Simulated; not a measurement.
# Cl2N2Ti2, HSE06: a self-consistent calculation at fixed positions

Program: an electronic-structure code (development build), plane waves with its own PAW datasets. The cell is strained, with displaced atoms. It was generated, and needn't be a real material.

## Input

Lengths are in Å, energies in eV and positions fractional. Keys for the starting density, mixing and convergence are left out.

```yaml
crystal:
  lattice:
    - [3.85966, -0.042911, -0.005074]
    - [-0.035511, 3.177633, -0.056593]
    - [-0.010057, -0.135542, 7.284275]
  atoms:
    - { symbol: Cl, position: [0.007771, 0.002543, 0.345482] }
    - { symbol: Cl, position: [0.525055, 0.51328, 0.676464] }
    - { symbol: "N", position: [0.010538, 0.037434, 0.936562] }
    - { symbol: "N", position: [0.505459, 0.499497, 0.03352] }
    - { symbol: Ti, position: [0.011806, 0.524872, 0.085211] }
    - { symbol: Ti, position: [0.508286, 0.006907, 0.907188] }
kpoints:
  mp_grid: { grid: [2, 2, 1], shift: [0, 0, 0] }
magnetization:
  spin_polarized: false
scf:
  occupations: { method: fermi_dirac, width: 0.0126 }
hamiltonian:
  pseudopotentials: { kind: paw }
  xc: hse06
basis:
  ecutwfc: 420
```

## Result

The hybrid ran on the mesh above. Its free energy and density were then corrected to a 5×6×3 mesh, by adding the change that a PBE run showed between the two meshes.

- Free energy: -7934.8289 eV per cell, -1322.4715 eV per atom (its zero depends on the PAW datasets)
- Valence electrons: 48
- k-points at the start of the run: 4
- Spin: not polarised

Electrons near each atom are the smooth valence density's integral over a sphere (radii in Å: Cl 1.28, N 1.02, Ti 1.40). The spheres may overlap, only waves up to 11 Å⁻¹ are summed, and the values aren't ionic charges.

| Atom | Electrons |
|---|---|
| Cl 1 | 6.27 |
| Cl 2 | 6.37 |
| N 3 | 5.21 |
| N 4 | 5.31 |
| Ti 5 | 11.95 |
| Ti 6 | 12.52 |

Long-wave Fourier components of the smooth valence density, as its integral over the cell times exp(-iG·r), in electrons:

| h k l | d, Å | Re | Im |
|---|---|---|---|
| 0 0 1 | 7.281 | 20.8 | 1.73 |
| 1 0 0 | 3.859 | -0.02 | 0.18 |
| 0 0 2 | 3.640 | 9.29 | 2.20 |
| 1 0 -1 | 3.414 | 0.58 | 12.6 |
| 1 0 1 | 3.405 | -1.70 | -13.5 |
| 0 1 0 | 3.175 | 0.01 | 0.25 |
| 0 1 -1 | 2.950 | -1.51 | -3.65 |
| 0 1 1 | 2.873 | -0.03 | 3.33 |
| 1 0 -2 | 2.652 | 0.60 | 2.89 |
| 1 0 2 | 2.644 | 0.47 | -3.66 |
| 1 -1 0 | 2.479 | -1.21 | -0.34 |
| 0 1 -2 | 2.437 | -2.30 | -18.3 |
| 0 0 3 | 2.427 | 7.00 | -0.11 |
| 1 1 0 | 2.425 | -1.33 | 0.27 |

This state isn't known to be the ground state.
